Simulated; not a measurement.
# Na2B2F8, a composed functional: a self-consistent calculation at fixed positions

Program: an electronic-structure code (development build), plane waves with its own PAW datasets. The cell matches entry 9007507 of the Crystallography Open Database, at 1.014 times its volume per atom.

## Input

Lengths are in Å, energies in eV and positions fractional. Keys for the starting density, mixing and convergence are left out.

```yaml
crystal:
  lattice:
    - [3.433678, 3.144943, 0.0]
    - [3.433678, -3.144943, 0.0]
    - [0.0, 0.0, -6.821953]
  atoms:
    - { symbol: Na, position: [0.6552, 0.3448, 0.75] }
    - { symbol: Na, position: [0.3448, 0.6552, 0.25] }
    - { symbol: B, position: [0.1608, 0.8392, 0.75] }
    - { symbol: B, position: [0.8392, 0.1608, 0.25] }
    - { symbol: F, position: [0.292, 0.708, 0.9154] }
    - { symbol: F, position: [0.708, 0.292, 0.4154] }
    - { symbol: F, position: [0.708, 0.292, 0.0846] }
    - { symbol: F, position: [0.292, 0.708, 0.5846] }
    - { symbol: F, position: [0.1956, 0.1332, 0.75] }
    - { symbol: F, position: [0.8044, 0.8668, 0.25] }
    - { symbol: F, position: [0.1332, 0.1956, 0.25] }
    - { symbol: F, position: [0.8668, 0.8044, 0.75] }
kpoints:
  mp_grid: { grid: [4, 4, 3], shift: [0.5, 0.5, 0.0] }
magnetization:
  spin_polarized: false
scf:
  occupations: { method: fermi_dirac }
  lower_state_search: "off"
hamiltonian:
  pseudopotentials: { kind: paw }
  xc: { exchange: r2scan, correlation: pbe }
basis:
  ecutwfc: 500
```

## Result

- Free energy: -9783.5918 eV per cell, -815.2993 eV per atom (its zero depends on the PAW datasets)
- Energy extrapolated to zero smearing: -9783.5918 eV per cell
- Valence electrons: 80
- k-points at the start of the run: 12
- Spin: not polarised

Electrons near each atom are the smooth valence density's integral over a sphere (radii in Å: Na 1.40, B 1.15, F 0.96). The spheres may overlap, only waves up to 11 Å⁻¹ are summed, and the values aren't ionic charges.

| Atom | Electrons |
|---|---|
| Na 1 | 8.23 |
| Na 2 | 8.23 |
| B 3 | 6.19 |
| B 4 | 6.19 |
| F 5 | 6.90 |
| F 6 | 6.90 |
| F 7 | 6.90 |
| F 8 | 6.90 |
| F 9 | 6.89 |
| F 10 | 6.89 |
| F 11 | 6.89 |
| F 12 | 6.89 |

Long-wave Fourier components of the smooth valence density, as its integral over the cell times exp(-iG·r), in electrons:

| h k l | d, Å | Re | Im |
|---|---|---|---|
| 0 1 0 | 4.638 | -0.46 | 0.00 |
| 1 0 0 | 4.638 | -0.46 | 0.00 |
| 0 1 1 | 3.836 | -4.87 | 0.00 |
| 0 1 -1 | 3.836 | 4.87 | 0.00 |
| 1 0 1 | 3.836 | 4.87 | 0.00 |
| 1 0 -1 | 3.836 | -4.87 | 0.00 |
| 1 1 0 | 3.434 | 28.8 | 0.00 |
| 0 0 2 | 3.411 | -28.4 | 0.00 |
| 1 -1 0 | 3.145 | -4.63 | 0.00 |
| 1 -1 1 | 2.856 | 16.6 | 0.00 |
| 1 -1 -1 | 2.856 | -16.6 | 0.00 |
| 0 1 2 | 2.748 | -6.95 | 0.00 |
| 0 1 -2 | 2.748 | -6.95 | 0.00 |
| 1 0 2 | 2.748 | -6.95 | 0.00 |

This state isn't known to be the ground state.
